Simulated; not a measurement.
# CdHgO2, a composed functional: a self-consistent calculation at fixed positions

Program: an electronic-structure code (development build), plane waves with its own PAW datasets. The cell is strained, with displaced atoms. It was generated, and needn't be a real material.

## Input

Lengths are in Å, energies in eV and positions fractional. Keys for the starting density, mixing and convergence are left out.

```yaml
crystal:
  lattice:
    - [3.010501, 1.733744, 0.047924]
    - [2.975797, -1.674098, -0.033988]
    - [0.116572, -0.138099, -6.105413]
  atoms:
    - { symbol: Cd, position: [0.995254, 0.044163, 0.01005] }
    - { symbol: Hg, position: [0.528174, 0.501526, 0.487734] }
    - { symbol: O, position: [0.334131, 0.395325, 0.214511] }
    - { symbol: O, position: [0.695255, 0.593938, 0.78053] }
kpoints:
  mp_grid: { grid: [4, 4, 2], shift: [0, 0, 0] }
magnetization:
  spin_polarized: false
scf:
  occupations: { method: cold, width: 0.0126 }
hamiltonian:
  pseudopotentials: { kind: paw }
  xc: { preset: r2scan0, exx: 0.109 }
basis:
  ecutwfc: 500
```

## Result

The hybrid ran on the mesh above. Its free energy and density were then corrected to a 6×6×3 mesh, by adding the change that an r2SCAN run showed between the two meshes.

- Free energy: -23229.1819 eV per cell, -5807.2955 eV per atom (its zero depends on the PAW datasets)
- Valence electrons: 52
- k-points at the start of the run: 20
- Spin: not polarised

Electrons near each atom are the smooth valence density's integral over a sphere (radii in Å: Cd 1.40, Hg 1.40, O 0.95). The spheres may overlap, only waves up to 11 Å⁻¹ are summed, and the values aren't ionic charges.

| Atom | Electrons |
|---|---|
| Cd 1 | 18.69 |
| Hg 2 | 18.94 |
| O 3 | 5.71 |
| O 4 | 5.68 |

Long-wave Fourier components of the smooth valence density, as its integral over the cell times exp(-iG·r), in electrons:

| h k l | d, Å | Re | Im |
|---|---|---|---|
| 0 0 1 | 6.101 | 2.67 | -2.39 |
| 0 0 2 | 3.050 | 17.6 | -0.02 |
| 1 1 0 | 2.992 | 23.5 | -5.49 |
| 1 0 0 | 2.986 | -2.56 | 2.92 |
| 0 1 0 | 2.933 | -6.65 | -3.76 |
| 1 0 -1 | 2.717 | 30.2 | -2.43 |
| 1 1 1 | 2.705 | 8.34 | -2.92 |
| 0 1 1 | 2.695 | 16.9 | -3.71 |
| 1 1 -1 | 2.668 | -6.77 | 1.27 |
| 1 0 1 | 2.649 | 15.4 | -0.92 |
| 0 1 -1 | 2.594 | 26.0 | -3.46 |
| 1 0 -2 | 2.169 | 6.79 | 3.87 |
| 0 1 2 | 2.168 | 4.01 | -5.10 |
| 1 1 2 | 2.155 | 22.3 | -4.14 |

This state isn't known to be the ground state.
